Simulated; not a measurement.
# Cr2O8V2, a composed functional: a self-consistent calculation at fixed positions

Program: an electronic-structure code (development build), plane waves with its own PAW datasets. The cell matches entry 1537316 of the Crystallography Open Database, at 1.000 times its volume per atom.

## Input

Lengths are in Å, energies in eV and positions fractional. Keys for the starting density, mixing and convergence are left out.

```yaml
crystal:
  lattice:
    - [2.784, 4.104, 0.0]
    - [2.784, -4.104, 0.0]
    - [0.0, 0.0, -5.977]
  atoms:
    - { symbol: Cr, position: [0.0, 0.0, 0.0] }
    - { symbol: Cr, position: [0.0, 0.0, 0.5] }
    - { symbol: O, position: [0.241, 0.759, 0.974] }
    - { symbol: O, position: [0.759, 0.241, 0.474] }
    - { symbol: O, position: [0.759, 0.241, 0.026] }
    - { symbol: O, position: [0.241, 0.759, 0.526] }
    - { symbol: O, position: [0.726, 0.776, 0.75] }
    - { symbol: O, position: [0.274, 0.224, 0.25] }
    - { symbol: O, position: [0.776, 0.726, 0.25] }
    - { symbol: O, position: [0.224, 0.274, 0.75] }
    - { symbol: V, position: [0.355, 0.645, 0.75] }
    - { symbol: V, position: [0.645, 0.355, 0.25] }
kpoints:
  mp_grid: { grid: [4, 4, 3], shift: [0.5, 0.5, 0.5] }
magnetization:
  spin_polarized: false
scf:
  occupations: { method: fermi_dirac, width: 0.1059 }
  lower_state_search: "off"
hamiltonian:
  pseudopotentials: { kind: paw }
  xc: { exchange: { slater: 0.23, b88: 0.77 }, correlation: pbe }
basis:
  ecutwfc: 420
```

## Result

- Free energy: -17040.1130 eV per cell, -1420.0094 eV per atom (its zero depends on the PAW datasets)
- Energy extrapolated to zero smearing: -17039.8689 eV per cell
- Valence electrons: 102
- k-points at the start of the run: 12
- Spin: not polarised

Electrons near each atom are the smooth valence density's integral over a sphere (radii in Å: Cr 1.40, O 0.95, V 1.40). The spheres may overlap, only waves up to 11 Å⁻¹ are summed, and the values aren't ionic charges.

| Atom | Electrons |
|---|---|
| Cr 1 | 13.75 |
| Cr 2 | 13.75 |
| O 3 | 5.75 |
| O 4 | 5.75 |
| O 5 | 5.75 |
| O 6 | 5.75 |
| O 7 | 5.75 |
| O 8 | 5.75 |
| O 9 | 5.75 |
| O 10 | 5.75 |
| V 11 | 15.44 |
| V 12 | 15.44 |

Long-wave Fourier components of the smooth valence density, as its integral over the cell times exp(-iG·r), in electrons:

| h k l | d, Å | Re | Im |
|---|---|---|---|
| 0 1 0 | 4.608 | 11.4 | 0.00 |
| 1 0 0 | 4.608 | 11.4 | 0.00 |
| 1 -1 0 | 4.104 | 15.8 | 0.00 |
| 0 1 1 | 3.649 | -17.7 | 0.00 |
| 0 1 -1 | 3.649 | 17.7 | 0.00 |
| 1 0 1 | 3.649 | 17.7 | 0.00 |
| 1 0 -1 | 3.649 | -17.7 | 0.00 |
| 1 -1 1 | 3.383 | -22.6 | 0.00 |
| 1 -1 -1 | 3.383 | 22.6 | 0.00 |
| 0 0 2 | 2.989 | 1.02 | 0.00 |
| 1 1 0 | 2.784 | 33.0 | 0.00 |
| 0 1 2 | 2.507 | 25.8 | 0.00 |
| 0 1 -2 | 2.507 | 25.8 | 0.00 |
| 1 0 2 | 2.507 | 25.8 | 0.00 |

This state isn't known to be the ground state.
